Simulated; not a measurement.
# Sc3Ge4, r2SCAN: a self-consistent calculation at fixed positions

Program: an electronic-structure code (development build), plane waves with its own PAW datasets. The cell is a crystal's, with a point defect. It was generated, and needn't be a real material.

## Input

Lengths are in Å, energies in eV and positions fractional. Keys for the starting density, mixing and convergence are left out.

```yaml
crystal:
  lattice:
    - [-2.647799, 2.64368, 5.308424]
    - [2.656316, -2.653337, 5.317511]
    - [2.658711, 2.655162, -0.000285]
  atoms:
    - { symbol: Sc, position: [0.24461, 0.252708, 0.973196] }
    - { symbol: Sc, position: [0.25131, 0.747337, 0.46606] }
    - { symbol: Sc, position: [0.75028, 0.24307, 0.488982] }
    - { symbol: Ge, position: [0.992597, 0.013393, 0.018845] }
    - { symbol: Ge, position: [0.998609, 0.512667, 0.514715] }
    - { symbol: Ge, position: [0.488346, 0.009114, 0.509769] }
    - { symbol: Ge, position: [0.504692, 0.48899, 0.000239] }
kpoints:
  mp_grid: { grid: [3, 3, 5], shift: [0.0, 0.5, 0.5] }
magnetization:
  spin_polarized: false
scf:
  occupations: { method: fermi_dirac }
  lower_state_search: "off"
hamiltonian:
  pseudopotentials: { kind: paw }
  xc: r2scan
basis:
  ecutwfc: 500
```

## Result

- Free energy: -23633.4724 eV per cell, -3376.2103 eV per atom (its zero depends on the PAW datasets)
- Energy extrapolated to zero smearing: -23633.3682 eV per cell
- Valence electrons: 89
- k-points at the start of the run: 23
- Spin: not polarised

Electrons near each atom are the smooth valence density's integral over a sphere (radii in Å: Sc 1.40, Ge 1.40). The spheres may overlap, only waves up to 11 Å⁻¹ are summed, and the values aren't ionic charges.

| Atom | Electrons |
|---|---|
| Sc 1 | 9.80 |
| Sc 2 | 9.72 |
| Sc 3 | 9.81 |
| Ge 4 | 13.16 |
| Ge 5 | 12.95 |
| Ge 6 | 12.99 |
| Ge 7 | 13.12 |

Long-wave Fourier components of the smooth valence density, as its integral over the cell times exp(-iG·r), in electrons:

| h k l | d, Å | Re | Im |
|---|---|---|---|
| 0 1 0 | 6.132 | 0.11 | -11.0 |
| 1 0 0 | 6.118 | 0.28 | -9.17 |
| 1 1 0 | 5.313 | 9.03 | 1.00 |
| 0 0 1 | 3.757 | -7.35 | -0.49 |
| 1 -1 0 | 3.748 | -7.45 | -1.13 |
| 1 2 0 | 3.205 | 0.26 | 3.16 |
| 0 1 1 | 3.205 | 1.57 | -9.64 |
| 1 0 -1 | 3.204 | -0.09 | -4.40 |
| 0 1 -1 | 3.202 | -2.39 | -6.61 |
| 1 0 1 | 3.200 | 0.47 | -6.04 |
| 2 1 0 | 3.200 | -0.60 | 8.12 |
| 1 1 -1 | 3.068 | 20.0 | 4.65 |
| 1 1 1 | 3.068 | 19.9 | -6.55 |
| 0 2 0 | 3.066 | 19.5 | -3.53 |

This state isn't known to be the ground state.
